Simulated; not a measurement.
# CaMg2As2, PBE: a self-consistent calculation at fixed positions

Program: an electronic-structure code (development build), plane waves with its own PAW datasets. The cell is strained, with displaced atoms. It was generated, and needn't be a real material.

## Input

Lengths are in Å, energies in eV and positions fractional. Keys for the starting density, mixing and convergence are left out.

```yaml
crystal:
  lattice:
    - [2.155755, 3.715658, 0.031566]
    - [-2.199494, 3.740911, 0.013097]
    - [0.030342, 0.042363, 6.957682]
  atoms:
    - { symbol: Ca, position: [0.974548, 0.003443, 0.999672] }
    - { symbol: Mg, position: [0.330316, 0.355084, 0.639841] }
    - { symbol: Mg, position: [0.652524, 0.671398, 0.373681] }
    - { symbol: As, position: [0.330872, 0.335322, 0.242138] }
    - { symbol: As, position: [0.673606, 0.657065, 0.743975] }
kpoints:
  mp_grid: { grid: [5, 5, 3], shift: [0.0, 0.5, 0.0] }
magnetization:
  spin_polarized: false
scf:
  occupations: { method: fermi_dirac }
  lower_state_search: "off"
hamiltonian:
  pseudopotentials: { kind: paw }
  xc: pbe
basis:
  ecutwfc: 420
```

## Result

- Free energy: -15381.3233 eV per cell, -3076.2647 eV per atom (its zero depends on the PAW datasets)
- Energy extrapolated to zero smearing: -15381.3233 eV per cell
- Valence electrons: 60
- k-points at the start of the run: 38
- Spin: not polarised

Electrons near each atom are the smooth valence density's integral over a sphere (radii in Å: Ca 1.40, Mg 1.40, As 1.40). The spheres may overlap, only waves up to 11 Å⁻¹ are summed, and the values aren't ionic charges.

| Atom | Electrons |
|---|---|
| Ca 1 | 8.44 |
| Mg 2 | 9.08 |
| Mg 3 | 9.07 |
| As 4 | 14.24 |
| As 5 | 14.29 |

Long-wave Fourier components of the smooth valence density, as the integral over the cell of the density times exp(-iG·r), in electrons:

| h k l | d, Å | Re | Im |
|---|---|---|---|
| 0 0 1 | 6.957 | -3.41 | 0.52 |
| 0 1 0 | 3.780 | -14.2 | 0.27 |
| 1 0 0 | 3.741 | -12.7 | 0.79 |
| 1 1 0 | 3.728 | -11.4 | 0.97 |
| 0 0 2 | 3.479 | -17.4 | -1.79 |
| 0 1 -1 | 3.323 | 20.6 | -0.34 |
| 0 1 1 | 3.319 | 2.20 | -3.20 |
| 1 0 1 | 3.314 | 1.43 | 0.58 |
| 1 1 1 | 3.303 | 18.9 | 2.26 |
| 1 0 -1 | 3.277 | 20.7 | -0.54 |
| 1 1 -1 | 3.269 | 1.28 | 1.65 |
| 1 0 2 | 2.565 | 2.72 | 1.73 |
| 0 1 -2 | 2.561 | 26.2 | -0.74 |
| 1 1 2 | 2.559 | 26.1 | 0.14 |

This state isn't known to be the ground state.
